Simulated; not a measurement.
# Li3VBi2, PBE: a self-consistent calculation at fixed positions

Program: an electronic-structure code (development build), plane waves with its own PAW datasets. The cell is a known structure type with other elements put in, then strained and with its atoms displaced. It was generated, and needn't be a real material.

## Input

Lengths are in Å, energies in eV and positions fractional. Keys for the starting density, mixing and convergence are left out.

```yaml
crystal:
  lattice:
    - [4.450224, 0.01201, 0.005782]
    - [-2.214711, 3.849565, -0.001515]
    - [0.009155, 0.002517, 7.048339]
  atoms:
    - { symbol: Li, position: [0.312621, 0.679553, 0.644692] }
    - { symbol: Li, position: [0.732686, 0.400092, 0.348814] }
    - { symbol: Li, position: [0.04621, 0.027666, 0.524799] }
    - { symbol: V, position: [0.065625, 0.082721, 0.995952] }
    - { symbol: Bi, position: [0.316555, 0.662123, 0.224424] }
    - { symbol: Bi, position: [0.629672, 0.360158, 0.757827] }
kpoints:
  mp_grid: { grid: [5, 5, 3], shift: [0.5, 0.0, 0.5] }
magnetization:
  spin_polarized: false
scf:
  occupations: { method: fermi_dirac }
  lower_state_search: "off"
hamiltonian:
  pseudopotentials: { kind: paw }
  xc: pbe
basis:
  ecutwfc: 420
```

## Result

- Free energy: -28319.3260 eV per cell, -4719.8877 eV per atom (its zero depends on the PAW datasets)
- Energy extrapolated to zero smearing: -28319.2152 eV per cell
- Valence electrons: 52
- k-points at the start of the run: 38
- Spin: not polarised

Electrons near each atom are the smooth valence density's integral over a sphere (radii in Å: Li 1.40, V 1.40, Bi 1.40). The spheres may overlap, only waves up to 11 Å⁻¹ are summed, and the values aren't ionic charges.

| Atom | Electrons |
|---|---|
| Li 1 | 2.90 |
| Li 2 | 2.91 |
| Li 3 | 2.65 |
| V 4 | 11.74 |
| Bi 5 | 13.00 |
| Bi 6 | 13.02 |

Long-wave Fourier components of the smooth valence density, as its integral over the cell times exp(-iG·r), in electrons:

| h k l | d, Å | Re | Im |
|---|---|---|---|
| 0 0 1 | 7.048 | 8.80 | 0.80 |
| 1 0 0 | 3.863 | -1.07 | -6.25 |
| 0 1 0 | 3.856 | -3.80 | -3.72 |
| 1 -1 0 | 3.845 | 2.37 | -1.15 |
| 0 0 2 | 3.524 | -8.14 | -2.24 |
| 1 0 1 | 3.392 | -5.27 | -6.59 |
| 1 0 -1 | 3.384 | 17.4 | -1.61 |
| 0 1 1 | 3.384 | 18.5 | -3.65 |
| 0 1 -1 | 3.381 | -5.89 | -3.79 |
| 1 -1 1 | 3.378 | 21.1 | 6.21 |
| 1 -1 -1 | 3.373 | -6.01 | -2.15 |
| 1 0 2 | 2.607 | 10.1 | -1.99 |
| 0 1 2 | 2.602 | 20.8 | -4.40 |
| 1 -1 2 | 2.601 | 18.7 | 3.34 |

This state isn't known to be the ground state.
